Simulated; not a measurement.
# Hg2Cl2S2, a composed functional: a self-consistent calculation at fixed positions

Program: an electronic-structure code (development build), plane waves with its own PAW datasets. The cell is disordered. It was generated, and needn't be a real material.

## Input

Lengths are in Å, energies in eV and positions fractional. Keys for the starting density, mixing and convergence are left out.

```yaml
crystal:
  lattice:
    - [5.258456, -0.514647, 0.655823]
    - [-0.669601, 7.052021, -0.661924]
    - [0.213992, -0.374768, 6.735139]
  atoms:
    - { symbol: Hg, position: [0.95096, 0.481338, 0.959383] }
    - { symbol: Hg, position: [0.652014, 0.363135, 0.476016] }
    - { symbol: Cl, position: [0.347397, 0.138974, 0.90103] }
    - { symbol: Cl, position: [0.515674, 0.798606, 0.089814] }
    - { symbol: S, position: [0.019269, 0.993617, 0.327191] }
    - { symbol: S, position: [0.306456, 0.746177, 0.570423] }
kpoints:
  mp_grid: { grid: [4, 3, 3], shift: [0.5, 0.0, 0.0] }
magnetization:
  spin_polarized: false
scf:
  occupations: { method: fermi_dirac, width: 0.0742 }
  lower_state_search: "off"
hamiltonian:
  pseudopotentials: { kind: paw }
  xc: { exchange: pbe, correlation: lda }
basis:
  ecutwfc: 420
```

## Result

- Free energy: -31845.6089 eV per cell, -5307.6015 eV per atom (its zero depends on the PAW datasets)
- Energy extrapolated to zero smearing: -31845.4978 eV per cell
- Valence electrons: 66
- k-points at the start of the run: 18
- Spin: not polarised

Electrons near each atom are the smooth valence density's integral over a sphere (radii in Å: Hg 1.40, Cl 1.28, S 1.32). The spheres may overlap, only waves up to 11 Å⁻¹ are summed, and the values aren't ionic charges.

| Atom | Electrons |
|---|---|
| Hg 1 | 18.32 |
| Hg 2 | 18.35 |
| Cl 3 | 5.97 |
| Cl 4 | 5.96 |
| S 5 | 4.69 |
| S 6 | 4.71 |

Long-wave Fourier components of the smooth valence density, as its integral over the cell times exp(-iG·r), in electrons:

| h k l | d, Å | Re | Im |
|---|---|---|---|
| 0 1 0 | 6.918 | -18.8 | -9.31 |
| 0 0 1 | 6.612 | 2.93 | -0.13 |
| 1 0 0 | 5.170 | 0.38 | 10.0 |
| 0 1 -1 | 5.103 | -5.08 | 12.8 |
| 1 -1 0 | 4.554 | -19.0 | -17.6 |
| 0 1 1 | 4.511 | -0.75 | 2.41 |
| 1 0 1 | 4.365 | 20.7 | -5.34 |
| 1 -1 1 | 4.156 | -6.59 | 4.35 |
| 1 0 -1 | 3.832 | 11.3 | -9.28 |
| 1 1 0 | 3.823 | 1.60 | -13.4 |
| 0 2 0 | 3.459 | 7.27 | 15.3 |
| 1 -1 -1 | 3.444 | -10.7 | 15.8 |
| 1 1 1 | 3.355 | -34.2 | -14.6 |
| 0 0 2 | 3.306 | 27.8 | 10.9 |

This state isn't known to be the ground state.
